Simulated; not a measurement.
# Lu2P2O8, a composed functional: a self-consistent calculation at fixed positions

Program: an electronic-structure code (development build), plane waves with its own PAW datasets. The cell is a slab in vacuum. It was generated, and needn't be a real material.

## Input

Lengths are in Å, energies in eV and positions fractional. Keys for the starting density, mixing and convergence are left out.

```yaml
crystal:
  lattice:
    - [5.612011, 0.0, 0.0]
    - [-2.182902, 5.067528, 0.0]
    - [0.0, 0.0, 12.314485]
  atoms:
    - { symbol: Lu, position: [0.542039, 0.77807, 0.297315] }
    - { symbol: Lu, position: [3.0e-05, 0.76699, 0.09828] }
    - { symbol: P, position: [0.511586, 0.242904, 0.094329] }
    - { symbol: P, position: [0.038058, 0.269264, 0.299209] }
    - { symbol: O, position: [0.255204, 0.188347, 0.03193] }
    - { symbol: O, position: [0.803351, 0.208217, 0.361387] }
    - { symbol: O, position: [0.431159, 0.998244, 0.170699] }
    - { symbol: O, position: [0.964242, 0.034114, 0.230945] }
    - { symbol: O, position: [0.29497, 0.352576, 0.365479] }
    - { symbol: O, position: [0.598732, 0.517383, 0.166768] }
    - { symbol: O, position: [0.107666, 0.536214, 0.228918] }
    - { symbol: O, position: [0.754537, 0.316252, 0.028234] }
kpoints:
  mp_grid: { grid: [4, 4, 1], shift: [0.5, 0.5, 0.0] }
magnetization:
  spin_polarized: false
scf:
  occupations: { method: fermi_dirac }
  lower_state_search: "off"
hamiltonian:
  pseudopotentials: { kind: paw }
  xc:
    exchange: { pbe: { weight: 1.0, kappa: 0.921, mu: 0.1895 } }
    correlation: lyp
basis:
  ecutwfc: 420
```

## Result

- Free energy: -35409.3567 eV per cell, -2950.7797 eV per atom (its zero depends on the PAW datasets)
- Energy extrapolated to zero smearing: -35409.3567 eV per cell
- Valence electrons: 108
- k-points at the start of the run: 8
- Spin: not polarised

Electrons near each atom are the smooth valence density's integral over a sphere (radii in Å: Lu 1.40, P 1.39, O 0.95). The spheres may overlap, only waves up to 11 Å⁻¹ are summed, and the values aren't ionic charges.

| Atom | Electrons |
|---|---|
| Lu 1 | 22.79 |
| Lu 2 | 22.78 |
| P 3 | 9.29 |
| P 4 | 10.30 |
| O 5 | 5.84 |
| O 6 | 5.98 |
| O 7 | 5.92 |
| O 8 | 6.03 |
| O 9 | 5.83 |
| O 10 | 5.84 |
| O 11 | 5.86 |
| O 12 | 5.88 |

Long-wave Fourier components of the smooth valence density, as its integral over the cell times exp(-iG·r), in electrons:

| h k l | d, Å | Re | Im |
|---|---|---|---|
| 0 0 1 | 12.315 | 26.2 | -77.3 |
| 0 0 2 | 6.157 | -20.8 | -15.3 |
| 1 0 0 | 5.154 | 1.10 | 3.54 |
| 0 1 0 | 5.067 | 3.57 | 15.7 |
| 1 0 1 | 4.755 | 18.9 | 3.64 |
| 1 0 -1 | 4.755 | 12.7 | -5.30 |
| 0 1 1 | 4.686 | 20.3 | 2.88 |
| 0 1 -1 | 4.686 | -16.5 | 9.20 |
| 1 -1 0 | 4.648 | 4.30 | 0.57 |
| 1 -1 1 | 4.348 | 12.2 | -37.6 |
| 1 -1 -1 | 4.348 | -11.7 | -31.0 |
| 0 0 3 | 4.105 | 14.6 | -8.52 |
| 1 0 2 | 3.952 | 12.7 | -22.0 |
| 1 0 -2 | 3.952 | 17.2 | 17.6 |

This state isn't known to be the ground state.
